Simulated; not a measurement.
# K4Ag2Bi2, a composed functional: a self-consistent calculation at fixed positions

Program: an electronic-structure code (development build), plane waves with its own PAW datasets. The cell is a known structure type with other elements put in, at an estimated volume. It was generated, and needn't be a real material.

## Input

Lengths are in Å, energies in eV and positions fractional. Keys for the starting density, mixing and convergence are left out.

```yaml
crystal:
  lattice:
    - [5.210617, 4.13755, 0.0]
    - [5.210617, -4.13755, 0.0]
    - [0.0, 0.0, -6.268712]
  atoms:
    - { symbol: K, position: [0.6822, 0.9744, 0.76] }
    - { symbol: K, position: [0.3178, 0.0256, 0.26] }
    - { symbol: K, position: [0.9744, 0.6822, 0.24] }
    - { symbol: K, position: [0.0256, 0.3178, 0.74] }
    - { symbol: Ag, position: [0.5023, 0.5023, 0.0] }
    - { symbol: Ag, position: [0.4977, 0.4977, 0.5] }
    - { symbol: Bi, position: [0.237, 0.763, 0.75] }
    - { symbol: Bi, position: [0.763, 0.237, 0.25] }
kpoints:
  mp_grid: { grid: [3, 3, 3], shift: [0.5, 0.5, 0.0] }
magnetization:
  spin_polarized: false
scf:
  occupations: { method: methfessel_paxton, width: 0.0159 }
  lower_state_search: "off"
hamiltonian:
  pseudopotentials: { kind: paw }
  xc: { exchange: { pbe: 0.26, slater: 0.74 }, correlation: pbe }
basis:
  ecutwfc: 420
```

## Result

- Free energy: -45063.8170 eV per cell, -5632.9771 eV per atom (its zero depends on the PAW datasets)
- Energy extrapolated to zero smearing: -45063.8170 eV per cell
- Valence electrons: 104
- k-points at the start of the run: 8
- Spin: not polarised

Electrons near each atom are the smooth valence density's integral over a sphere (radii in Å: K 1.40, Ag 1.40, Bi 1.40). The spheres may overlap, only waves up to 11 Å⁻¹ are summed, and the values aren't ionic charges.

| Atom | Electrons |
|---|---|
| K 1 | 7.83 |
| K 2 | 7.83 |
| K 3 | 7.83 |
| K 4 | 7.83 |
| Ag 5 | 18.06 |
| Ag 6 | 18.06 |
| Bi 7 | 12.98 |
| Bi 8 | 12.98 |

Long-wave Fourier components of the smooth valence density, as its integral over the cell times exp(-iG·r), in electrons:

| h k l | d, Å | Re | Im |
|---|---|---|---|
| 0 1 0 | 6.481 | -23.7 | 0.00 |
| 1 0 0 | 6.481 | -23.7 | 0.00 |
| 1 1 0 | 5.211 | 41.2 | 0.00 |
| 0 1 1 | 4.506 | -12.2 | 1.34 |
| 0 1 -1 | 4.506 | 12.2 | 1.34 |
| 1 0 1 | 4.506 | 12.2 | 1.34 |
| 1 0 -1 | 4.506 | -12.2 | 1.34 |
| 1 -1 0 | 4.138 | 2.75 | 0.00 |
| 1 1 1 | 4.007 | 0.00 | 0.44 |
| 1 1 -1 | 4.007 | 0.00 | 0.44 |
| 1 -1 1 | 3.453 | -18.7 | 0.00 |
| 1 -1 -1 | 3.453 | 18.7 | 0.00 |
| 0 2 0 | 3.240 | 12.9 | 0.00 |
| 2 0 0 | 3.240 | 12.9 | 0.00 |

This state isn't known to be the ground state.
